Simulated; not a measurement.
# Al4O2F2W2, PBE +U: a self-consistent calculation at fixed positions

Program: an electronic-structure code (development build), plane waves with its own PAW datasets. The cell is a known structure type with other elements put in, at an estimated volume. It was generated, and needn't be a real material.

## Input

Lengths are in Å, energies in eV and positions fractional. Keys for the starting density, mixing and convergence are left out.

```yaml
crystal:
  lattice:
    - [-4.84533646, 0.0, 0.0]
    - [0.0, -4.84533646, 0.0]
    - [0.0, 2.42266823, 5.31115366]
  atoms:
    - { symbol: Al, position: [0.7806, 0.89638, 0.29276] }
    - { symbol: Al, position: [0.2194, 0.39638, 0.29276] }
    - { symbol: Al, position: [0.7806, 0.60362, 0.70724] }
    - { symbol: Al, position: [0.2194, 0.10362, 0.70724] }
    - { symbol: O, position: [0.0, 0.25, 0.5] }
    - { symbol: O, position: [0.0, 0.75, 0.5] }
    - { symbol: F, position: [0.5, 0.25, 0.5] }
    - { symbol: F, position: [0.5, 0.75, 0.5] }
    - { symbol: W, position: [0.7803, 0.25, 0.0] }
    - { symbol: W, position: [0.2197, 0.75, 0.0] }
kpoints:
  mp_grid: { grid: [4, 4, 4], shift: [0.0, 0.0, 0.5] }
magnetization:
  spin_polarized: true
scf:
  occupations: { method: fermi_dirac }
hamiltonian:
  pseudopotentials: { kind: paw }
  xc: pbe
  hubbard:
    projectors: all-electron-ortho-atomic
    sites: [{ species: W, l: d, u_eff: 2.46 }, { species: F, l: p, u_eff: 0.0 }]
    v: [{ species: [W, F], l: [d, p], v: 0.53, r_cut: 3.863 }]
basis:
  ecutwfc: 420
```

## Result

- Free energy: -25664.1542 eV per cell, -2566.4154 eV per atom (its zero depends on the PAW datasets)
- Energy extrapolated to zero smearing: -25664.1174 eV per cell
- Valence electrons: 66
- k-points at the start of the run: 32 (the crystal's symmetry wasn't imposed)
- Spin: collinear
- Total spin moment of the cell: about 5.9 μB

Electrons near each atom are the smooth valence density's integral over a sphere (radii in Å: Al 1.40, O 0.95, F 0.96, W 1.40). The spheres may overlap, only waves up to 11 Å⁻¹ are summed, and the values aren't ionic charges. The spin moments are the program's own, from other spheres that don't overlap.

| Atom | Electrons | Spin moment, μB |
|---|---|---|
| Al 1 | 2.66 | -0.01 |
| Al 2 | 2.66 | -0.01 |
| Al 3 | 2.66 | -0.01 |
| Al 4 | 2.66 | -0.01 |
| O 5 | 5.85 | 0.07 |
| O 6 | 5.85 | 0.07 |
| F 7 | 6.77 | 0.03 |
| F 8 | 6.77 | 0.03 |
| W 9 | 12.33 | 1.88 |
| W 10 | 12.33 | 1.88 |

Long-wave Fourier components of the smooth valence density, as its integral over the cell times exp(-iG·r), in electrons:

| h k l | d, Å | Re | Im |
|---|---|---|---|
| 0 0 1 | 5.311 | -2.84 | 0.00 |
| 1 0 0 | 4.845 | 3.59 | 0.00 |
| 1 0 1 | 3.579 | 4.97 | 0.00 |
| 1 0 -1 | 3.579 | 4.97 | 0.00 |
| 1 1 0 | 3.261 | 14.1 | 0.00 |
| 1 1 -1 | 3.261 | 14.1 | 0.00 |
| 1 -1 0 | 3.261 | -14.1 | 0.00 |
| 1 -1 1 | 3.261 | -14.1 | 0.00 |
| 0 0 2 | 2.656 | 30.3 | 0.00 |
| 1 1 1 | 2.462 | 11.4 | 0.00 |
| 1 1 -2 | 2.462 | 11.4 | 0.00 |
| 1 -1 2 | 2.462 | -11.4 | 0.00 |
| 1 -1 -1 | 2.462 | -11.4 | 0.00 |
| 0 2 -1 | 2.423 | 5.99 | 0.00 |

This state isn't known to be the ground state.
